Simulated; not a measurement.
# Os2Mo6, PBE0: a self-consistent calculation at fixed positions

Program: an electronic-structure code (development build), plane waves with its own PAW datasets. The cell is a known structure type with other elements put in, at an estimated volume. It was generated, and needn't be a real material.

## Input

Lengths are in Å, energies in eV and positions fractional. Keys for the starting density, mixing and convergence are left out.

```yaml
crystal:
  lattice:
    - [4.911118, 0.0, 0.0]
    - [0.0, 4.911118, 0.0]
    - [0.0, 0.0, 4.911118]
  atoms:
    - { symbol: Os, position: [0.0, 0.0, 0.0] }
    - { symbol: Os, position: [0.5, 0.5, 0.5] }
    - { symbol: Mo, position: [0.25, 0.0, 0.5] }
    - { symbol: Mo, position: [0.5, 0.75, 0.0] }
    - { symbol: Mo, position: [0.75, 0.0, 0.5] }
    - { symbol: Mo, position: [0.5, 0.25, 0.0] }
    - { symbol: Mo, position: [0.0, 0.5, 0.75] }
    - { symbol: Mo, position: [0.0, 0.5, 0.25] }
kpoints:
  mp_grid: { grid: [2, 2, 2], shift: [0, 0, 0] }
magnetization:
  spin_polarized: false
scf:
  occupations: { method: fermi_dirac, width: 0.123 }
hamiltonian:
  pseudopotentials: { kind: paw }
  xc: pbe0
basis:
  ecutwfc: 420
```

## Result

The hybrid ran on the mesh above. Its free energy and density were then corrected to a 4×4×4 mesh, by adding the change that a PBE run showed between the two meshes.

- Free energy: -52510.6805 eV per cell, -6563.8351 eV per atom (its zero depends on the PAW datasets)
- Valence electrons: 116
- k-points at the start of the run: 4
- Spin: not polarised

Electrons near each atom are the smooth valence density's integral over a sphere (radii in Å: Os 1.40, Mo 1.40). The spheres may overlap, only waves up to 11 Å⁻¹ are summed, and the values aren't ionic charges.

| Atom | Electrons |
|---|---|
| Os 1 | 15.16 |
| Os 2 | 15.16 |
| Mo 3 | 13.01 |
| Mo 4 | 13.01 |
| Mo 5 | 13.01 |
| Mo 6 | 13.01 |
| Mo 7 | 13.01 |
| Mo 8 | 13.01 |

Long-wave Fourier components of the smooth valence density, as its integral over the cell times exp(-iG·r), in electrons:

| h k l | d, Å | Re | Im |
|---|---|---|---|
| 0 1 1 | 3.473 | 3.06 | 0.00 |
| 0 1 -1 | 3.473 | 3.06 | 0.00 |
| 1 0 1 | 3.473 | 3.06 | 0.00 |
| 1 0 -1 | 3.473 | 3.06 | 0.00 |
| 1 1 0 | 3.473 | 3.06 | 0.00 |
| 1 -1 0 | 3.473 | 3.06 | 0.00 |
| 0 0 2 | 2.456 | 26.3 | 0.00 |
| 0 2 0 | 2.456 | 26.3 | 0.00 |
| 2 0 0 | 2.456 | 26.3 | 0.00 |
| 0 1 2 | 2.196 | 20.2 | 0.00 |
| 0 1 -2 | 2.196 | 20.2 | 0.00 |
| 0 2 1 | 2.196 | -20.2 | 0.00 |
| 0 2 -1 | 2.196 | -20.2 | 0.00 |
| 1 0 2 | 2.196 | -20.2 | 0.00 |

This state isn't known to be the ground state.
